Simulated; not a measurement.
# FeO3La, r2SCAN0: a self-consistent calculation at fixed positions

Program: an electronic-structure code (development build), plane waves with its own PAW datasets. The cell is strained, with displaced atoms. It was generated, and needn't be a real material.

## Input

Lengths are in Å, energies in eV and positions fractional. Keys for the starting density, mixing and convergence are left out.

```yaml
crystal:
  lattice:
    - [3.776777, 0.11922, -0.07192]
    - [0.11922, 4.043666, 0.089704]
    - [-0.07192, 0.089704, 3.942843]
  atoms:
    - { symbol: Fe, position: [0.521642, 0.497251, 0.504862], spin: 4.0 }
    - { symbol: O, position: [0.482354, 0.478864, 0.949102], spin: 0.0 }
    - { symbol: O, position: [0.95432, 0.474591, 0.509223], spin: 0.0 }
    - { symbol: O, position: [0.506684, 0.021808, 0.390409], spin: 0.0 }
    - { symbol: La, position: [0.082879, 0.974699, 0.00443], spin: 0.0 }
kpoints:
  mp_grid: { grid: [5, 5, 5], shift: [0, 0, 0] }
magnetization:
  spin_polarized: true
scf:
  occupations: { method: fermi_dirac }
hamiltonian:
  pseudopotentials: { kind: paw }
  xc: r2scan0
basis:
  ecutwfc: 500
```

## Result

- Free energy: -12457.4321 eV per cell, -2491.4864 eV per atom (its zero depends on the PAW datasets)
- Energy extrapolated to zero smearing: -12457.4321 eV per cell
- Valence electrons: 45
- k-points at the start of the run: 63
- Spin: collinear
- Total spin moment of the cell: about 5.0 μB

Electrons near each atom are the smooth valence density's integral over a sphere (radii in Å: Fe 1.40, O 0.95, La 1.40). The spheres may overlap, only waves up to 11 Å⁻¹ are summed, and the values aren't ionic charges. The spin moments are the program's own, from other spheres that don't overlap.

| Atom | Electrons | Spin moment, μB |
|---|---|---|
| Fe 1 | 17.03 | 3.60 |
| O 2 | 5.85 | 0.22 |
| O 3 | 5.92 | 0.26 |
| O 4 | 5.81 | 0.17 |
| La 5 | 8.16 | 0.00 |

Long-wave Fourier components of the smooth valence density, as the integral over the cell of the density times exp(-iG·r), in electrons:

| h k l | d, Å | Re | Im |
|---|---|---|---|
| 0 1 0 | 4.035 | -12.2 | -1.54 |
| 0 0 1 | 3.938 | -11.1 | -1.16 |
| 1 0 0 | 3.769 | -12.9 | 0.05 |
| 0 1 1 | 2.886 | 11.2 | -3.55 |
| 1 1 0 | 2.844 | 10.1 | -2.67 |
| 1 0 -1 | 2.778 | 8.55 | -6.28 |
| 0 1 -1 | 2.754 | 11.0 | 6.10 |
| 1 -1 0 | 2.673 | 8.64 | -4.64 |
| 1 0 1 | 2.671 | 8.45 | -3.60 |
| 1 1 1 | 2.309 | 2.52 | 5.78 |
| 1 1 -1 | 2.302 | 2.05 | -1.22 |
| 1 -1 -1 | 2.274 | 2.47 | -2.76 |
| 1 -1 1 | 2.153 | 1.62 | 4.12 |
| 0 2 0 | 2.017 | 18.8 | 1.68 |

This state isn't known to be the ground state. A hybrid can settle in a wrong state on a partly filled d or f shell, so these values are doubtful.
